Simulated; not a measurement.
# S2Dy6Fe, a composed functional: a self-consistent calculation at fixed positions

Program: an electronic-structure code (development build), plane waves with its own PAW datasets. The cell is a known structure type with other elements put in, then strained and with its atoms displaced. It was generated, and needn't be a real material.

## Input

Lengths are in Å, energies in eV and positions fractional. Keys for the starting density, mixing and convergence are left out.

```yaml
crystal:
  lattice:
    - [7.464556, -0.324245, -0.071735]
    - [-4.013082, 6.999918, -0.048608]
    - [-0.034933, -0.047501, 3.762542]
  atoms:
    - { symbol: S, position: [0.326226, 0.659566, 0.998539] }
    - { symbol: S, position: [0.668592, 0.336786, 0.983381] }
    - { symbol: Dy, position: [0.602247, 0.995004, 0.490662] }
    - { symbol: Dy, position: [0.388551, 0.396401, 0.504136] }
    - { symbol: Dy, position: [0.997904, 0.600924, 0.472485] }
    - { symbol: Fe, position: [0.005278, 0.010539, 0.491268] }
    - { symbol: Dy, position: [0.239253, 0.999969, 0.971973] }
    - { symbol: Dy, position: [0.762005, 0.769295, 0.007599] }
    - { symbol: Dy, position: [0.018711, 0.250269, 0.984555] }
kpoints:
  mp_grid: { grid: [3, 3, 5], shift: [0.0, 0.0, 0.0] }
magnetization:
  spin_polarized: false
scf:
  occupations: { method: fermi_dirac }
  lower_state_search: "off"
hamiltonian:
  pseudopotentials: { kind: paw }
  xc: { exchange: { rpw86: 0.56, b88: 0.44 }, correlation: pbesol }
basis:
  ecutwfc: 420
```

## Result

- Free energy: -70327.0452 eV per cell, -7814.1161 eV per atom (its zero depends on the PAW datasets)
- Energy extrapolated to zero smearing: -70325.1083 eV per cell
- Valence electrons: 148
- k-points at the start of the run: 23
- Spin: not polarised

Electrons near each atom are the smooth valence density's integral over a sphere (radii in Å: S 1.32, Dy 1.40, Fe 1.40). The spheres may overlap, only waves up to 11 Å⁻¹ are summed, and the values aren't ionic charges.

| Atom | Electrons |
|---|---|
| S 1 | 5.44 |
| S 2 | 5.39 |
| Dy 3 | 18.03 |
| Dy 4 | 18.07 |
| Dy 5 | 18.02 |
| Fe 6 | 16.11 |
| Dy 7 | 18.24 |
| Dy 8 | 18.23 |
| Dy 9 | 18.24 |

Long-wave Fourier components of the smooth valence density, as its integral over the cell times exp(-iG·r), in electrons:

| h k l | d, Å | Re | Im |
|---|---|---|---|
| 0 1 0 | 6.817 | 18.9 | -0.88 |
| 1 -1 0 | 6.780 | 20.8 | 2.48 |
| 1 0 0 | 6.312 | 20.2 | -3.23 |
| 1 -2 0 | 4.034 | -10.2 | 5.86 |
| 0 0 1 | 3.761 | -5.76 | -0.01 |
| 1 1 0 | 3.741 | -15.6 | 3.83 |
| 2 -1 0 | 3.722 | -9.01 | -6.03 |
| 0 2 0 | 3.409 | 17.5 | 2.71 |
| 2 -2 0 | 3.390 | 16.1 | 4.56 |
| 0 1 -1 | 3.330 | 3.80 | -1.67 |
| 1 -1 -1 | 3.297 | 8.00 | -2.42 |
| 1 -1 1 | 3.281 | 8.86 | 0.93 |
| 1 0 -1 | 3.274 | 4.42 | 0.79 |
| 0 1 1 | 3.257 | 11.3 | 2.81 |

This state isn't known to be the ground state.
